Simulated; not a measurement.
# Ru4Ge4Nd2, PBE: a self-consistent calculation at fixed positions

Program: an electronic-structure code (development build), plane waves with its own PAW datasets. The cell matches entry 1540157 of the Crystallography Open Database, at 1.012 times its volume per atom.

## Input

Lengths are in Å, energies in eV and positions fractional. Keys for the starting density, mixing and convergence are left out.

```yaml
crystal:
  lattice:
    - [2.140624, 6.421872, -4.978055]
    - [4.281248, 0.0, 0.0]
    - [-2.140624, 2.140624, 4.978055]
  atoms:
    - { symbol: Ru, position: [0.125, 0.25, 0.625], spin: 2.0 }
    - { symbol: Ru, position: [0.625, 0.25, 0.125], spin: 2.0 }
    - { symbol: Ru, position: [0.375, 0.75, 0.875], spin: 2.0 }
    - { symbol: Ru, position: [0.875, 0.75, 0.375], spin: 2.0 }
    - { symbol: Ge, position: [0.31, 0.38, 0.07] }
    - { symbol: Ge, position: [0.81, 0.38, 0.57] }
    - { symbol: Ge, position: [0.19, 0.62, 0.43] }
    - { symbol: Ge, position: [0.69, 0.62, 0.93] }
    - { symbol: Nd, position: [0.0, 0.0, 0.0], spin: 3.0 }
    - { symbol: Nd, position: [0.5, 0.0, 0.5], spin: 3.0 }
kpoints:
  mp_grid: { grid: [3, 5, 4], shift: [0.0, 0.5, 0.5] }
magnetization:
  spin_polarized: true
scf:
  occupations: { method: gaussian, width: 0.0106 }
hamiltonian:
  pseudopotentials: { kind: paw }
  xc: pbe
basis:
  ecutwfc: 420
```

## Result

- Free energy: -55362.2353 eV per cell, -5536.2235 eV per atom (its zero depends on the PAW datasets)
- Energy extrapolated to zero smearing: -55362.2351 eV per cell
- Valence electrons: 148
- k-points at the start of the run: 30
- Spin: collinear
- Total spin moment of the cell: about 6.2 μB

Electrons near each atom are the smooth valence density's integral over a sphere (radii in Å: Ru 1.40, Ge 1.40, Nd 1.40). The spheres may overlap, only waves up to 11 Å⁻¹ are summed, and the values aren't ionic charges. The spin moments are the program's own, from other spheres that don't overlap.

| Atom | Electrons | Spin moment, μB |
|---|---|---|
| Ru 1 | 15.26 | -0.10 |
| Ru 2 | 15.26 | -0.10 |
| Ru 3 | 15.26 | -0.10 |
| Ru 4 | 15.26 | -0.10 |
| Ge 5 | 13.41 | 0.00 |
| Ge 6 | 13.41 | 0.00 |
| Ge 7 | 13.41 | 0.00 |
| Ge 8 | 13.41 | 0.00 |
| Nd 9 | 11.48 | 3.19 |
| Nd 10 | 11.48 | 3.19 |

Long-wave Fourier components of the smooth valence density, as its integral over the cell times exp(-iG·r), in electrons:

| h k l | d, Å | Re | Im |
|---|---|---|---|
| 1 0 -1 | 4.978 | -29.5 | 0.00 |
| 0 1 0 | 3.933 | -14.8 | 0.00 |
| 2 0 0 | 3.933 | -14.8 | 0.00 |
| 1 0 1 | 3.933 | -14.8 | 0.00 |
| 1 1 -1 | 3.933 | -14.8 | 0.00 |
| 1 -1 1 | 3.027 | 13.1 | 0.00 |
| 2 1 0 | 3.027 | 13.1 | 0.00 |
| 0 0 2 | 2.623 | 33.5 | 0.00 |
| 1 -1 -1 | 2.623 | 33.5 | 0.00 |
| 2 1 -2 | 2.623 | 33.5 | 0.00 |
| 3 0 -1 | 2.623 | 33.5 | 0.00 |
| 0 1 -2 | 2.587 | 45.9 | 0.00 |
| 1 1 1 | 2.587 | 45.9 | 0.00 |
| 2 -1 0 | 2.587 | 45.9 | 0.00 |

This state isn't known to be the ground state. An open f shell has many self-consistent states, and a run often ends in a higher one.
